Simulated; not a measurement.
# MnBa2TeO6, a composed functional: a self-consistent calculation at fixed positions

Program: an electronic-structure code (development build), plane waves with its own PAW datasets. The cell is strained, with displaced atoms. It was generated, and needn't be a real material.

## Input

Lengths are in Å, energies in eV and positions fractional. Keys for the starting density, mixing and convergence are left out.

```yaml
crystal:
  lattice:
    - [2.884128, 1.714825, 4.683272]
    - [-2.988253, 1.687734, 4.756637]
    - [-0.075523, -3.256514, 4.6683]
  atoms:
    - { symbol: Mn, position: [0.99873, 0.017126, 0.001848] }
    - { symbol: Ba, position: [0.236997, 0.250114, 0.250193] }
    - { symbol: Ba, position: [0.72372, 0.718058, 0.772311] }
    - { symbol: Te, position: [0.542777, 0.516329, 0.473797] }
    - { symbol: O, position: [0.743803, 0.702644, 0.27023] }
    - { symbol: O, position: [0.265239, 0.73668, 0.721736] }
    - { symbol: O, position: [0.747186, 0.231983, 0.750538] }
    - { symbol: O, position: [0.683283, 0.271229, 0.264249] }
    - { symbol: O, position: [0.279292, 0.283981, 0.732307] }
    - { symbol: O, position: [0.288391, 0.761907, 0.2337] }
kpoints:
  mp_grid: { grid: [4, 4, 4], shift: [0.5, 0.5, 0.5] }
magnetization:
  spin_polarized: false
scf:
  occupations: { method: fermi_dirac }
  lower_state_search: "off"
hamiltonian:
  pseudopotentials: { kind: paw }
  xc: { exchange: { pbe: 0.8, rpw86: 0.2 }, correlation: pbe }
basis:
  ecutwfc: 420
```

## Result

- Free energy: -26225.5318 eV per cell, -2622.5532 eV per atom (its zero depends on the PAW datasets)
- Energy extrapolated to zero smearing: -26225.3706 eV per cell
- Valence electrons: 87
- k-points at the start of the run: 32
- Spin: not polarised

Electrons near each atom are the smooth valence density's integral over a sphere (radii in Å: Mn 1.40, Ba 1.40, Te 1.40, O 0.95). The spheres may overlap, only waves up to 11 Å⁻¹ are summed, and the values aren't ionic charges.

| Atom | Electrons |
|---|---|
| Mn 1 | 14.28 |
| Ba 2 | 7.42 |
| Ba 3 | 7.43 |
| Te 4 | 16.09 |
| O 5 | 6.09 |
| O 6 | 5.70 |
| O 7 | 5.72 |
| O 8 | 5.73 |
| O 9 | 5.66 |
| O 10 | 5.72 |

Long-wave Fourier components of the smooth valence density, as the integral over the cell of the density times exp(-iG·r), in electrons:

| h k l | d, Å | Re | Im |
|---|---|---|---|
| 0 1 0 | 4.787 | -3.78 | -0.35 |
| 1 0 0 | 4.757 | -5.04 | 2.90 |
| 1 1 1 | 4.701 | -2.86 | 1.32 |
| 0 0 1 | 4.646 | -0.70 | -2.10 |
| 0 1 1 | 4.140 | 23.1 | -0.19 |
| 1 1 0 | 4.096 | 22.7 | -6.90 |
| 1 0 1 | 4.034 | 22.6 | 0.15 |
| 1 -1 0 | 2.935 | 17.3 | -1.53 |
| 1 2 1 | 2.932 | 16.8 | -5.00 |
| 1 0 -1 | 2.892 | 16.2 | -4.10 |
| 2 1 1 | 2.880 | 15.4 | 1.69 |
| 0 1 -1 | 2.868 | 16.5 | -3.02 |
| 1 1 2 | 2.845 | 16.4 | -3.51 |
| 0 2 1 | 2.519 | 2.54 | -1.78 |

This state isn't known to be the ground state. Spin polarisation was switched off, and a magnetic state may lie much lower.
